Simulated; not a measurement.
# In6Ga2, r2SCAN: a self-consistent calculation at fixed positions

Program: an electronic-structure code (development build), plane waves with its own PAW datasets. The cell is a known structure type with other elements put in, at an estimated volume. It was generated, and needn't be a real material.

## Input

Lengths are in Å, energies in eV and positions fractional. Keys for the starting density, mixing and convergence are left out.

```yaml
crystal:
  lattice:
    - [5.613114, 0.0, 0.0]
    - [0.0, 5.613114, 0.0]
    - [0.0, 0.0, 5.613114]
  atoms:
    - { symbol: In, position: [0.25, 0.0, 0.5] }
    - { symbol: In, position: [0.5, 0.75, 0.0] }
    - { symbol: In, position: [0.75, 0.0, 0.5] }
    - { symbol: In, position: [0.5, 0.25, 0.0] }
    - { symbol: In, position: [0.0, 0.5, 0.75] }
    - { symbol: In, position: [0.0, 0.5, 0.25] }
    - { symbol: Ga, position: [0.0, 0.0, 0.0] }
    - { symbol: Ga, position: [0.5, 0.5, 0.5] }
kpoints:
  mp_grid: { grid: [3, 3, 3], shift: [0.5, 0.5, 0.5] }
magnetization:
  spin_polarized: false
scf:
  occupations: { method: fermi_dirac }
  lower_state_search: "off"
hamiltonian:
  pseudopotentials: { kind: paw }
  xc: r2scan
basis:
  ecutwfc: 500
```

## Result

- Free energy: -41250.5496 eV per cell, -5156.3187 eV per atom (its zero depends on the PAW datasets)
- Energy extrapolated to zero smearing: -41250.5033 eV per cell
- Valence electrons: 104
- k-points at the start of the run: 4
- Spin: not polarised

Electrons near each atom are the smooth valence density's integral over a sphere (radii in Å: In 1.40, Ga 1.40). The spheres may overlap, only waves up to 11 Å⁻¹ are summed, and the values aren't ionic charges.

| Atom | Electrons |
|---|---|
| In 1 | 11.53 |
| In 2 | 11.53 |
| In 3 | 11.53 |
| In 4 | 11.53 |
| In 5 | 11.53 |
| In 6 | 11.53 |
| Ga 7 | 11.88 |
| Ga 8 | 11.88 |

Long-wave Fourier components of the smooth valence density, as its integral over the cell times exp(-iG·r), in electrons:

| h k l | d, Å | Re | Im |
|---|---|---|---|
| 0 1 1 | 3.969 | 2.20 | 0.00 |
| 0 1 -1 | 3.969 | 2.20 | 0.00 |
| 1 0 1 | 3.969 | 2.20 | 0.00 |
| 1 0 -1 | 3.969 | 2.20 | 0.00 |
| 1 1 0 | 3.969 | 2.20 | 0.00 |
| 1 -1 0 | 3.969 | 2.20 | 0.00 |
| 0 0 2 | 2.807 | 31.8 | 0.00 |
| 0 2 0 | 2.807 | 31.8 | 0.00 |
| 2 0 0 | 2.807 | 31.8 | 0.00 |
| 0 1 2 | 2.510 | 25.3 | 0.00 |
| 0 1 -2 | 2.510 | 25.3 | 0.00 |
| 0 2 1 | 2.510 | -25.3 | 0.00 |
| 0 2 -1 | 2.510 | -25.3 | 0.00 |
| 1 0 2 | 2.510 | -25.3 | 0.00 |

This state isn't known to be the ground state.
